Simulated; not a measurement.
# Br2Ti6S6, BLYP: a self-consistent calculation at fixed positions

Program: an electronic-structure code (development build), plane waves with its own PAW datasets. The cell is a known structure type with other elements put in, then strained and with its atoms displaced. It was generated, and needn't be a real material.

## Input

Lengths are in Å, energies in eV and positions fractional. Keys for the starting density, mixing and convergence are left out.

```yaml
crystal:
  lattice:
    - [6.321902, -0.122842, 0.198091]
    - [-0.610787, 6.696173, -0.177636]
    - [-0.281254, -0.711999, 6.699851]
  atoms:
    - { symbol: Br, position: [0.190758, 0.198461, 0.200606] }
    - { symbol: Br, position: [0.828334, 0.810804, 0.809179] }
    - { symbol: Ti, position: [0.204583, 0.405577, 0.563762] }
    - { symbol: Ti, position: [0.562784, 0.212168, 0.371379] }
    - { symbol: Ti, position: [0.416063, 0.534564, 0.214558] }
    - { symbol: Ti, position: [0.761361, 0.5994, 0.469107] }
    - { symbol: Ti, position: [0.427292, 0.771765, 0.598997] }
    - { symbol: Ti, position: [0.622069, 0.448111, 0.758063] }
    - { symbol: S, position: [0.352937, 0.149987, 0.737828] }
    - { symbol: S, position: [0.678081, 0.353821, 0.144816] }
    - { symbol: S, position: [0.125872, 0.694545, 0.369482] }
    - { symbol: S, position: [0.659183, 0.888007, 0.282717] }
    - { symbol: S, position: [0.286133, 0.653238, 0.902433] }
    - { symbol: S, position: [0.873907, 0.266553, 0.606835] }
kpoints:
  mp_grid: { grid: [3, 3, 3], shift: [0.5, 0.5, 0.5] }
magnetization:
  spin_polarized: false
scf:
  occupations: { method: cold, width: 0.0156 }
  lower_state_search: "off"
hamiltonian:
  pseudopotentials: { kind: paw }
  xc: blyp
basis:
  ecutwfc: 420
```

## Result

- Free energy: -26077.9561 eV per cell, -1862.7111 eV per atom (its zero depends on the PAW datasets)
- Energy extrapolated to zero smearing: -26077.9561 eV per cell
- Valence electrons: 122
- k-points at the start of the run: 14
- Spin: not polarised

Electrons near each atom are the smooth valence density's integral over a sphere (radii in Å: Br 1.40, Ti 1.40, S 1.32). The spheres may overlap, only waves up to 11 Å⁻¹ are summed, and the values aren't ionic charges.

| Atom | Electrons |
|---|---|
| Br 1 | 6.18 |
| Br 2 | 6.15 |
| Ti 3 | 11.15 |
| Ti 4 | 11.55 |
| Ti 5 | 11.32 |
| Ti 6 | 11.25 |
| Ti 7 | 11.00 |
| Ti 8 | 11.17 |
| S 9 | 5.35 |
| S 10 | 5.82 |
| S 11 | 5.49 |
| S 12 | 5.38 |
| S 13 | 5.36 |
| S 14 | 5.58 |

Long-wave Fourier components of the smooth valence density, as its integral over the cell times exp(-iG·r), in electrons:

| h k l | d, Å | Re | Im |
|---|---|---|---|
| 0 0 1 | 6.687 | -31.0 | -0.79 |
| 0 1 0 | 6.629 | -31.2 | -1.65 |
| 1 0 0 | 6.285 | -29.2 | 1.38 |
| 0 1 -1 | 5.045 | 13.7 | 1.28 |
| 1 -1 0 | 4.842 | 7.94 | -0.73 |
| 1 0 -1 | 4.633 | 4.16 | -6.71 |
| 1 0 1 | 4.528 | 2.80 | 1.67 |
| 0 1 1 | 4.430 | 2.57 | -1.64 |
| 1 1 0 | 4.324 | 6.31 | 1.15 |
| 1 -1 1 | 4.073 | 6.83 | -1.66 |
| 1 1 -1 | 3.809 | -0.70 | 4.82 |
| 1 -1 -1 | 3.786 | 5.37 | -1.34 |
| 1 1 1 | 3.475 | 22.4 | 1.88 |
| 0 0 2 | 3.343 | -10.3 | -3.76 |

This state isn't known to be the ground state.
